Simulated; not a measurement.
# Ni2P2Pr, PBE: a self-consistent calculation at fixed positions

Program: an electronic-structure code (development build), plane waves with its own PAW datasets. The cell is a crystal's, with a point defect. It was generated, and needn't be a real material.

## Input

Lengths are in Å, energies in eV and positions fractional. Keys for the starting density, mixing and convergence are left out.

```yaml
crystal:
  lattice:
    - [-0.20011, 4.075308, -0.010307]
    - [3.777017, -0.20011, -0.079909]
    - [1.884427, 1.949978, -4.883317]
  atoms:
    - { symbol: Ni, position: [0.807015, 0.209716, 0.486819] }
    - { symbol: P, position: [0.232963, 0.752062, 0.496781] }
    - { symbol: Ni, position: [0.379586, 0.333136, 0.249542] }
    - { symbol: P, position: [0.640053, 0.639494, 0.771305] }
    - { symbol: Pr, position: [0.973688, 0.982402, 0.018841] }
kpoints:
  mp_grid: { grid: [5, 5, 4], shift: [0.5, 0.0, 0.5] }
magnetization:
  spin_polarized: false
scf:
  occupations: { method: fermi_dirac, width: 0.1169 }
  lower_state_search: "off"
hamiltonian:
  pseudopotentials: { kind: paw }
  xc: pbe
basis:
  ecutwfc: 420
```

## Result

- Free energy: -20127.6418 eV per cell, -4025.5284 eV per atom (its zero depends on the PAW datasets)
- Energy extrapolated to zero smearing: -20127.3861 eV per cell
- Valence electrons: 59
- k-points at the start of the run: 50
- Spin: not polarised

Electrons near each atom are the smooth valence density's integral over a sphere (radii in Å: Ni 1.38, P 1.39, Pr 1.40). The spheres may overlap, only waves up to 11 Å⁻¹ are summed, and the values aren't ionic charges.

| Atom | Electrons |
|---|---|
| Ni 1 | 18.18 |
| P 2 | 5.04 |
| Ni 3 | 18.36 |
| P 4 | 5.08 |
| Pr 5 | 10.54 |

Long-wave Fourier components of the smooth valence density, as its integral over the cell times exp(-iG·r), in electrons:

| h k l | d, Å | Re | Im |
|---|---|---|---|
| 0 0 1 | 4.835 | -9.77 | -15.2 |
| 1 0 1 | 3.754 | -9.54 | -2.00 |
| 1 0 0 | 3.732 | 0.24 | 4.43 |
| 0 1 1 | 3.555 | -12.7 | 17.4 |
| 0 1 0 | 3.457 | 1.64 | -21.9 |
| 1 -1 0 | 2.910 | 7.23 | 3.94 |
| 1 1 1 | 2.628 | 3.91 | 3.40 |
| 1 0 2 | 2.534 | 16.1 | 18.3 |
| 1 -1 -1 | 2.523 | 18.5 | 3.59 |
| 1 0 -1 | 2.514 | 7.85 | -17.1 |
| 0 1 2 | 2.499 | 15.5 | -0.93 |
| 1 -1 1 | 2.465 | 12.1 | -17.0 |
| 0 0 2 | 2.417 | 3.50 | 1.34 |
| 0 1 -1 | 2.399 | 12.6 | 6.46 |

This state isn't known to be the ground state.
